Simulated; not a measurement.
# Ti2N2Br2, a composed functional: a self-consistent calculation at fixed positions

Program: an electronic-structure code (development build), plane waves with its own PAW datasets. The cell is strained, with displaced atoms. It was generated, and needn't be a real material.

## Input

Lengths are in Å, energies in eV and positions fractional. Keys for the starting density, mixing and convergence are left out.

```yaml
crystal:
  lattice:
    - [3.925871, -0.001265, 0.000786]
    - [-0.001079, 3.346888, -0.000792]
    - [0.001668, -0.001972, 8.321668]
  atoms:
    - { symbol: Ti, position: [0.988844, 0.532989, 0.07168], spin: 1.0 }
    - { symbol: Ti, position: [0.50427, 0.026741, 0.923035], spin: 1.0 }
    - { symbol: "N", position: [0.986287, 0.972271, 0.947486], spin: 0.0 }
    - { symbol: "N", position: [0.508885, 0.512926, 0.055036], spin: 0.0 }
    - { symbol: Br, position: [0.025415, 0.981742, 0.327406], spin: 0.0 }
    - { symbol: Br, position: [0.526545, 0.47682, 0.670185], spin: 0.0 }
kpoints:
  mp_grid: { grid: [3, 3, 1], shift: [0, 0, 0] }
magnetization:
  spin_polarized: true
scf:
  occupations: { method: fermi_dirac, width: 0.0826 }
hamiltonian:
  pseudopotentials: { kind: paw }
  xc:
    exchange: pbe
    correlation: pbe
    exx: { coeff: 0.475, omega: 0.152 }
basis:
  ecutwfc: 420
```

## Result

The hybrid ran on the mesh above. Its free energy and density were then corrected to a 5×5×2 mesh, by adding the change that a PBE run showed between the two meshes.

- Free energy: -11347.3810 eV per cell, -1891.2302 eV per atom (its zero depends on the PAW datasets)
- Valence electrons: 48
- k-points at the start of the run: 5
- Spin: collinear, with every site's spin moment under 0.01 μB

Electrons near each atom are the smooth valence density's integral over a sphere (radii in Å: Ti 1.40, N 1.02, Br 1.40). The spheres may overlap, only waves up to 11 Å⁻¹ are summed, and the values aren't ionic charges.

| Atom | Electrons |
|---|---|
| Ti 1 | 11.81 |
| Ti 2 | 11.54 |
| N 3 | 5.20 |
| N 4 | 5.13 |
| Br 5 | 6.11 |
| Br 6 | 6.11 |

Long-wave Fourier components of the smooth valence density, as the integral over the cell of the density times exp(-iG·r), in electrons:

| h k l | d, Å | Re | Im |
|---|---|---|---|
| 0 0 1 | 8.322 | 22.6 | 0.18 |
| 0 0 2 | 4.161 | 12.0 | 0.17 |
| 1 0 0 | 3.926 | 0.00 | 1.48 |
| 1 0 1 | 3.551 | -0.79 | -9.75 |
| 1 0 -1 | 3.550 | 1.13 | 12.2 |
| 0 1 0 | 3.347 | 0.01 | 1.18 |
| 0 1 -1 | 3.106 | -1.90 | -2.16 |
| 0 1 1 | 3.105 | 1.76 | 4.59 |
| 1 0 2 | 2.856 | 1.19 | -1.82 |
| 1 0 -2 | 2.855 | -0.45 | 3.43 |
| 0 0 3 | 2.774 | 10.8 | 0.12 |
| 0 1 -2 | 2.608 | -1.57 | -16.3 |
| 0 1 2 | 2.607 | 0.91 | 18.0 |
| 1 -1 0 | 2.548 | -2.21 | -3.93 |

This state isn't known to be the ground state. A hybrid can settle in a wrong state on a partly filled d or f shell, so these values are doubtful.
